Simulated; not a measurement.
# F12K2N2, a composed functional: a self-consistent calculation at fixed positions

Program: an electronic-structure code (development build), plane waves with its own PAW datasets. The cell is a known structure type with other elements put in, at an estimated volume. It was generated, and needn't be a real material.

## Input

Lengths are in Å, energies in eV and positions fractional. Keys for the starting density, mixing and convergence are left out.

```yaml
crystal:
  lattice:
    - [5.026295, 0.0, 0.0]
    - [0.0, 5.026295, 0.0]
    - [0.0, 0.0, 9.751789]
  atoms:
    - { symbol: F, position: [0.28, 0.13, 0.11] }
    - { symbol: F, position: [0.13, 0.72, 0.89] }
    - { symbol: F, position: [0.72, 0.87, 0.11] }
    - { symbol: F, position: [0.87, 0.28, 0.89] }
    - { symbol: F, position: [0.72, 0.13, 0.61] }
    - { symbol: F, position: [0.87, 0.72, 0.39] }
    - { symbol: F, position: [0.28, 0.87, 0.61] }
    - { symbol: F, position: [0.13, 0.28, 0.39] }
    - { symbol: F, position: [0.29, 0.71, 0.25] }
    - { symbol: F, position: [0.71, 0.71, 0.75] }
    - { symbol: F, position: [0.71, 0.29, 0.25] }
    - { symbol: F, position: [0.29, 0.29, 0.75] }
    - { symbol: K, position: [0.5, 0.5, 0.0] }
    - { symbol: K, position: [0.5, 0.5, 0.5] }
    - { symbol: "N", position: [0.0, 0.0, 0.25] }
    - { symbol: "N", position: [0.0, 0.0, 0.75] }
kpoints:
  mp_grid: { grid: [4, 4, 2], shift: [0.5, 0.5, 0.5] }
magnetization:
  spin_polarized: false
scf:
  occupations: { method: fermi_dirac }
  lower_state_search: "off"
hamiltonian:
  pseudopotentials: { kind: paw }
  xc:
    exchange: { pbe: { weight: 1.0, kappa: 1.234, mu: 0.1648 } }
    correlation: pbe
basis:
  ecutwfc: 420
```

## Result

- Free energy: -13430.2014 eV per cell, -839.3876 eV per atom (its zero depends on the PAW datasets)
- Energy extrapolated to zero smearing: -13429.7843 eV per cell
- Valence electrons: 112
- k-points at the start of the run: 3
- Spin: not polarised

Electrons near each atom are the smooth valence density's integral over a sphere (radii in Å: F 0.96, K 1.40, N 1.02). The spheres may overlap, only waves up to 11 Å⁻¹ are summed, and the values aren't ionic charges.

| Atom | Electrons |
|---|---|
| F 1 | 6.42 |
| F 2 | 6.42 |
| F 3 | 6.42 |
| F 4 | 6.42 |
| F 5 | 6.42 |
| F 6 | 6.42 |
| F 7 | 6.42 |
| F 8 | 6.42 |
| F 9 | 6.40 |
| F 10 | 6.40 |
| F 11 | 6.40 |
| F 12 | 6.40 |
| K 13 | 7.91 |
| K 14 | 7.91 |
| N 15 | 3.81 |
| N 16 | 3.81 |

Long-wave Fourier components of the smooth valence density, as its integral over the cell times exp(-iG·r), in electrons:

| h k l | d, Å | Re | Im |
|---|---|---|---|
| 0 1 0 | 5.026 | 0.34 | 0.00 |
| 1 0 0 | 5.026 | 0.34 | 0.00 |
| 0 0 2 | 4.876 | -9.92 | 0.00 |
| 1 1 0 | 3.554 | 13.6 | 0.00 |
| 1 -1 0 | 3.554 | 13.6 | 0.00 |
| 0 1 2 | 3.500 | -10.0 | -19.7 |
| 0 1 -2 | 3.500 | -10.0 | 19.7 |
| 1 0 2 | 3.500 | -10.0 | 19.7 |
| 1 0 -2 | 3.500 | -10.0 | -19.7 |
| 1 1 1 | 3.339 | 0.00 | -0.52 |
| 1 1 -1 | 3.339 | 0.00 | 0.52 |
| 1 -1 1 | 3.339 | 0.00 | 0.52 |
| 1 -1 -1 | 3.339 | 0.00 | -0.52 |
| 1 1 2 | 2.872 | 2.04 | 0.00 |

This state isn't known to be the ground state.
